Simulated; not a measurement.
# Mn2Yb4Te8, a composed functional: a self-consistent calculation at fixed positions

Program: an electronic-structure code (development build), plane waves with its own PAW datasets. The cell is a known structure type with other elements put in, at an estimated volume. It was generated, and needn't be a real material.

## Input

Lengths are in Å, energies in eV and positions fractional. Keys for the starting density, mixing and convergence are left out.

```yaml
crystal:
  lattice:
    - [0.0, 5.890911, 5.890911]
    - [5.890911, 0.0, 5.890911]
    - [5.890911, 5.890911, 0.0]
  atoms:
    - { symbol: Mn, position: [0.0, 0.0, 0.0] }
    - { symbol: Mn, position: [0.25, 0.25, 0.25] }
    - { symbol: Yb, position: [0.625, 0.625, 0.625] }
    - { symbol: Yb, position: [0.125, 0.625, 0.625] }
    - { symbol: Yb, position: [0.625, 0.625, 0.125] }
    - { symbol: Yb, position: [0.625, 0.125, 0.625] }
    - { symbol: Te, position: [0.378, 0.378, 0.378] }
    - { symbol: Te, position: [0.384, 0.872, 0.872] }
    - { symbol: Te, position: [0.378, 0.378, 0.866] }
    - { symbol: Te, position: [0.872, 0.384, 0.872] }
    - { symbol: Te, position: [0.866, 0.378, 0.378] }
    - { symbol: Te, position: [0.872, 0.872, 0.872] }
    - { symbol: Te, position: [0.378, 0.866, 0.378] }
    - { symbol: Te, position: [0.872, 0.872, 0.384] }
kpoints:
  mp_grid: { grid: [3, 3, 3], shift: [0.0, 0.0, 0.0] }
magnetization:
  spin_polarized: false
scf:
  occupations: { method: fermi_dirac }
  lower_state_search: "off"
hamiltonian:
  pseudopotentials: { kind: paw }
  xc:
    exchange: { pbe: { weight: 1.0, kappa: 0.624, mu: 0.2212 } }
    correlation: pbesol
basis:
  ecutwfc: 420
```

## Result

- Free energy: -118919.3566 eV per cell, -8494.2398 eV per atom (its zero depends on the PAW datasets)
- Energy extrapolated to zero smearing: -118918.9135 eV per cell
- Valence electrons: 254
- k-points at the start of the run: 4
- Spin: not polarised

Electrons near each atom are the smooth valence density's integral over a sphere (radii in Å: Mn 1.40, Yb 1.40, Te 1.40). The spheres may overlap, only waves up to 11 Å⁻¹ are summed, and the values aren't ionic charges.

| Atom | Electrons |
|---|---|
| Mn 1 | 14.28 |
| Mn 2 | 14.28 |
| Yb 3 | 22.19 |
| Yb 4 | 22.19 |
| Yb 5 | 22.19 |
| Yb 6 | 22.19 |
| Te 7 | 14.29 |
| Te 8 | 14.29 |
| Te 9 | 14.29 |
| Te 10 | 14.29 |
| Te 11 | 14.29 |
| Te 12 | 14.29 |
| Te 13 | 14.29 |
| Te 14 | 14.29 |

Long-wave Fourier components of the smooth valence density, as its integral over the cell times exp(-iG·r), in electrons:

| h k l | d, Å | Re | Im |
|---|---|---|---|
| 0 0 1 | 6.802 | -19.4 | 19.4 |
| 0 1 0 | 6.802 | -19.4 | 19.4 |
| 1 0 0 | 6.802 | -19.4 | 19.4 |
| 1 1 1 | 6.802 | -19.4 | -19.4 |
| 1 2 1 | 4.165 | 24.3 | 0.00 |
| 2 1 1 | 4.165 | 24.3 | 0.00 |
| 0 1 -1 | 4.165 | 24.3 | 0.00 |
| 1 0 -1 | 4.165 | 24.3 | 0.00 |
| 1 1 2 | 4.165 | 24.3 | 0.00 |
| 1 -1 0 | 4.165 | 24.3 | 0.00 |
| 0 1 2 | 3.552 | 36.2 | 36.2 |
| 0 2 1 | 3.552 | 36.2 | 36.2 |
| 1 0 2 | 3.552 | 36.2 | 36.2 |
| 1 1 -1 | 3.552 | 36.2 | -36.2 |

This state isn't known to be the ground state.
